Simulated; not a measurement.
# LiAuF6, Hartree-Fock: a self-consistent calculation at fixed positions

Program: an electronic-structure code (development build), plane waves with its own PAW datasets. The cell is a known structure type with other elements put in, at an estimated volume. It was generated, and needn't be a real material.

## Input

Lengths are in Å, energies in eV and positions fractional. Keys for the starting density, mixing and convergence are left out.

```yaml
crystal:
  lattice:
    - [2.556535, 4.428047, 0.0]
    - [-2.556535, 4.428047, 0.0]
    - [-2.556535, 1.476012, 4.588294]
  atoms:
    - { symbol: Li, position: [0.5, 0.0, 0.5] }
    - { symbol: Au, position: [0.0, 0.0, 0.0] }
    - { symbol: F, position: [0.238, 0.1248, 0.7609] }
    - { symbol: F, position: [0.6372, 0.4771, 0.7609] }
    - { symbol: F, position: [0.8857, 0.8763, 0.7609] }
    - { symbol: F, position: [0.762, 0.8752, 0.2391] }
    - { symbol: F, position: [0.3628, 0.5229, 0.2391] }
    - { symbol: F, position: [0.1143, 0.1237, 0.2391] }
kpoints:
  mp_grid: { grid: [3, 3, 2], shift: [0, 0, 0] }
magnetization:
  spin_polarized: false
scf:
  occupations: { method: fermi_dirac }
hamiltonian:
  pseudopotentials: { kind: paw }
  xc: hf
basis:
  ecutwfc: 420
```

## Result

The hybrid ran on the mesh above. Its free energy and density were then corrected to a 4×5×4 mesh, by adding the change that a PBE run showed between the two meshes.

- Free energy: -18011.8274 eV per cell, -2251.4784 eV per atom (its zero depends on the PAW datasets)
- Valence electrons: 64
- k-points at the start of the run: 10
- Spin: not polarised

Electrons near each atom are the smooth valence density's integral over a sphere (radii in Å: Li 1.40, Au 1.40, F 0.96). The spheres may overlap, only waves up to 11 Å⁻¹ are summed, and the values aren't ionic charges.

| Atom | Electrons |
|---|---|
| Li 1 | 3.07 |
| Au 2 | 18.61 |
| F 3 | 6.81 |
| F 4 | 6.81 |
| F 5 | 6.81 |
| F 6 | 6.81 |
| F 7 | 6.81 |
| F 8 | 6.81 |

Long-wave Fourier components of the smooth valence density, as its integral over the cell times exp(-iG·r), in electrons:

| h k l | d, Å | Re | Im |
|---|---|---|---|
| 0 0 1 | 4.588 | 14.9 | 0.00 |
| 1 1 0 | 4.215 | 14.0 | 0.00 |
| 0 1 1 | 4.215 | 14.0 | 0.00 |
| 1 0 0 | 4.215 | 14.0 | 0.00 |
| 0 1 0 | 3.724 | 20.1 | 0.00 |
| 1 0 -1 | 3.724 | 20.1 | 0.00 |
| 1 1 1 | 3.724 | 20.1 | 0.00 |
| 0 1 2 | 2.717 | 7.66 | 0.00 |
| 1 0 1 | 2.717 | 7.66 | 0.00 |
| 1 1 -1 | 2.717 | 7.66 | 0.00 |
| 1 2 1 | 2.557 | -2.61 | 0.00 |
| 2 1 0 | 2.557 | -2.61 | 0.00 |
| 1 -1 -1 | 2.557 | -2.61 | 0.00 |
| 0 1 -1 | 2.338 | 5.94 | 0.00 |

This state isn't known to be the ground state.
